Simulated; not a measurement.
# Sr2CuO2Cl2, HSE06: a self-consistent calculation at fixed positions

Program: an electronic-structure code (development build), plane waves with its own PAW datasets. The cell matches entry 2002194 of the Crystallography Open Database, at 1.041 times its volume per atom.

## Input

Lengths are in Å, energies in eV and positions fractional. Keys for the starting density, mixing and convergence are left out.

```yaml
crystal:
  lattice:
    - [0.0, 4.028863, 0.0]
    - [4.028863, 0.0, 0.0]
    - [2.014431, 2.014431, -7.914815]
  atoms:
    - { symbol: Sr, position: [0.3922, 0.3922, 0.2156] }
    - { symbol: Sr, position: [0.6078, 0.6078, 0.7844] }
    - { symbol: Cu, position: [0.0, 0.0, 0.0] }
    - { symbol: O, position: [0.5, 0.0, 0.0] }
    - { symbol: O, position: [0.0, 0.5, 0.0] }
    - { symbol: Cl, position: [0.1832, 0.1832, 0.6336] }
    - { symbol: Cl, position: [0.8168, 0.8168, 0.3664] }
kpoints:
  mp_grid: { grid: [3, 3, 2], shift: [0, 0, 0] }
magnetization:
  spin_polarized: false
scf:
  occupations: { method: fermi_dirac, width: 0.0763 }
hamiltonian:
  pseudopotentials: { kind: paw }
  xc: hse06
basis:
  ecutwfc: 420
```

## Result

The hybrid ran on the mesh above. Its free energy and density were then corrected to a 5×5×3 mesh, by adding the change that a PBE run showed between the two meshes.

- Free energy: -17022.1409 eV per cell, -2431.7344 eV per atom (its zero depends on the PAW datasets)
- Valence electrons: 65
- k-points at the start of the run: 8
- Spin: not polarised

Electrons near each atom are the smooth valence density's integral over a sphere (radii in Å: Sr 1.40, Cu 1.40, O 0.95, Cl 1.28). The spheres may overlap, only waves up to 11 Å⁻¹ are summed, and the values aren't ionic charges.

| Atom | Electrons |
|---|---|
| Sr 1 | 8.00 |
| Sr 2 | 8.00 |
| Cu 3 | 18.79 |
| O 4 | 5.67 |
| O 5 | 5.67 |
| Cl 6 | 6.27 |
| Cl 7 | 6.27 |

Long-wave Fourier components of the smooth valence density, as its integral over the cell times exp(-iG·r), in electrons:

| h k l | d, Å | Re | Im |
|---|---|---|---|
| 0 0 1 | 7.915 | 25.0 | 0.00 |
| 0 0 2 | 3.957 | 14.5 | 0.00 |
| 0 1 0 | 3.904 | 10.4 | 0.00 |
| 0 1 1 | 3.904 | 10.4 | 0.00 |
| 1 0 0 | 3.904 | 10.4 | 0.00 |
| 1 0 1 | 3.904 | 10.4 | 0.00 |
| 0 1 -1 | 3.202 | 11.9 | 0.00 |
| 1 0 -1 | 3.202 | 11.9 | 0.00 |
| 0 1 2 | 3.202 | 11.9 | 0.00 |
| 1 0 2 | 3.202 | 11.9 | 0.00 |
| 1 -1 0 | 2.849 | 20.7 | 0.00 |
| 1 1 1 | 2.849 | 20.7 | 0.00 |
| 1 1 0 | 2.680 | 3.16 | 0.00 |
| 1 1 2 | 2.680 | 3.17 | 0.00 |

This state isn't known to be the ground state.
